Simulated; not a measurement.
# CoO2H, a composed functional: a self-consistent calculation at fixed positions

Program: an electronic-structure code (development build), plane waves with its own PAW datasets. The cell is strained, with displaced atoms. It was generated, and needn't be a real material.

## Input

Lengths are in Å, energies in eV and positions fractional. Keys for the starting density, mixing and convergence are left out.

```yaml
crystal:
  lattice:
    - [2.941576, 0.023896, 0.054131]
    - [-1.450094, 2.466625, -0.00165]
    - [-1.379462, 0.860016, 4.488244]
  atoms:
    - { symbol: Co, position: [0.053099, 0.007055, 0.008606], spin: 3.0 }
    - { symbol: O, position: [0.35782, 0.539939, 0.211142] }
    - { symbol: O, position: [0.572365, 0.371803, 0.83519] }
    - { symbol: H, position: [0.505263, 0.485993, 0.49577] }
kpoints:
  mp_grid: { grid: [4, 5, 2], shift: [0, 0, 0] }
magnetization:
  spin_polarized: true
scf:
  occupations: { method: fermi_dirac }
hamiltonian:
  pseudopotentials: { kind: paw }
  xc:
    exchange: pbe
    correlation: pbe
    exx: { coeff: 0.173, omega: 0.294 }
basis:
  ecutwfc: 420
```

## Result

The hybrid ran on the mesh above. Its free energy and density were then corrected to a 7×7×4 mesh, by adding the change that a PBE run showed between the two meshes.

- Free energy: -6272.9789 eV per cell, -1568.2447 eV per atom (its zero depends on the PAW datasets)
- Valence electrons: 30
- k-points at the start of the run: 22
- Spin: collinear, with every site's spin moment under 0.01 μB

Electrons near each atom are the smooth valence density's integral over a sphere (radii in Å: Co 1.39, O 0.95, H 0.66). The spheres may overlap, only waves up to 11 Å⁻¹ are summed, and the values aren't ionic charges.

| Atom | Electrons |
|---|---|
| Co 1 | 18.62 |
| O 2 | 5.82 |
| O 3 | 5.88 |
| H 4 | 0.56 |

Long-wave Fourier components of the smooth valence density, as the integral over the cell of the density times exp(-iG·r), in electrons:

| h k l | d, Å | Re | Im |
|---|---|---|---|
| 0 0 1 | 4.504 | 17.7 | -1.38 |
| 1 0 0 | 2.522 | 4.30 | -5.03 |
| 1 -1 -1 | 2.459 | 4.91 | -3.06 |
| 0 1 0 | 2.429 | 4.39 | -2.34 |
| 1 -1 0 | 2.370 | 13.5 | -3.31 |
| 1 0 -1 | 2.350 | 12.7 | -2.20 |
| 0 1 1 | 2.342 | 12.1 | -0.87 |
| 0 0 2 | 2.252 | 5.94 | 0.32 |
| 1 0 1 | 2.076 | 3.91 | -4.18 |
| 1 -1 -2 | 1.995 | 4.33 | -3.06 |
| 0 1 -1 | 1.979 | 5.48 | -1.84 |
| 1 -1 1 | 1.859 | 13.5 | -4.10 |
| 0 1 2 | 1.845 | 13.7 | -1.47 |
| 1 0 -2 | 1.815 | 12.8 | 0.59 |

This state isn't known to be the ground state. A hybrid can settle in a wrong state on a partly filled d or f shell, so these values are doubtful.
